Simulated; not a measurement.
# CsP3Zn4, LDA: a self-consistent calculation at fixed positions

Program: an electronic-structure code (development build), plane waves with its own PAW datasets. The cell matches entry 4326067 of the Crystallography Open Database, at 1.016 times its volume per atom.

## Input

Lengths are in Å, energies in eV and positions fractional. Keys for the starting density, mixing and convergence are left out.

```yaml
crystal:
  lattice:
    - [4.106481, 0.0, 0.0]
    - [0.0, 4.106481, 0.0]
    - [0.0, 0.0, 10.386172]
  atoms:
    - { symbol: Cs, position: [0.0, 0.0, 0.5] }
    - { symbol: P, position: [0.5, 0.5, 0.27771] }
    - { symbol: P, position: [0.5, 0.5, 0.72229] }
    - { symbol: P, position: [0.0, 0.0, 0.0] }
    - { symbol: Zn, position: [0.0, 0.5, 0.15339] }
    - { symbol: Zn, position: [0.5, 0.0, 0.15339] }
    - { symbol: Zn, position: [0.0, 0.5, 0.84661] }
    - { symbol: Zn, position: [0.5, 0.0, 0.84661] }
kpoints:
  mp_grid: { grid: [5, 5, 2], shift: [0.0, 0.0, 0.5] }
magnetization:
  spin_polarized: false
scf:
  occupations: { method: fermi_dirac, width: 0.052 }
  lower_state_search: "off"
hamiltonian:
  pseudopotentials: { kind: paw }
  xc: lda
basis:
  ecutwfc: 420
```

## Result

- Free energy: -20670.0307 eV per cell, -2583.7538 eV per atom (its zero depends on the PAW datasets)
- Energy extrapolated to zero smearing: -20670.0256 eV per cell
- Valence electrons: 72
- k-points at the start of the run: 6
- Spin: not polarised

Electrons near each atom are the smooth valence density's integral over a sphere (radii in Å: Cs 1.40, P 1.39, Zn 1.40). The spheres may overlap, only waves up to 11 Å⁻¹ are summed, and the values aren't ionic charges.

| Atom | Electrons |
|---|---|
| Cs 1 | 6.66 |
| P 2 | 4.49 |
| P 3 | 4.49 |
| P 4 | 4.62 |
| Zn 5 | 11.32 |
| Zn 6 | 11.32 |
| Zn 7 | 11.32 |
| Zn 8 | 11.32 |

Long-wave Fourier components of the smooth valence density, as its integral over the cell times exp(-iG·r), in electrons:

| h k l | d, Å | Re | Im |
|---|---|---|---|
| 0 0 1 | 10.386 | 21.3 | 0.00 |
| 0 0 2 | 5.193 | -11.9 | 0.00 |
| 0 1 0 | 4.106 | 1.69 | 0.00 |
| 1 0 0 | 4.106 | 1.69 | 0.00 |
| 0 1 1 | 3.819 | -0.72 | 0.00 |
| 0 1 -1 | 3.819 | -0.72 | 0.00 |
| 1 0 1 | 3.819 | -0.72 | 0.00 |
| 1 0 -1 | 3.819 | -0.72 | 0.00 |
| 0 0 3 | 3.462 | -34.2 | 0.00 |
| 0 1 2 | 3.221 | 9.39 | 0.00 |
| 0 1 -2 | 3.221 | 9.39 | 0.00 |
| 1 0 2 | 3.221 | 9.39 | 0.00 |
| 1 0 -2 | 3.221 | 9.39 | 0.00 |
| 1 1 0 | 2.904 | -25.2 | 0.00 |

This state isn't known to be the ground state.
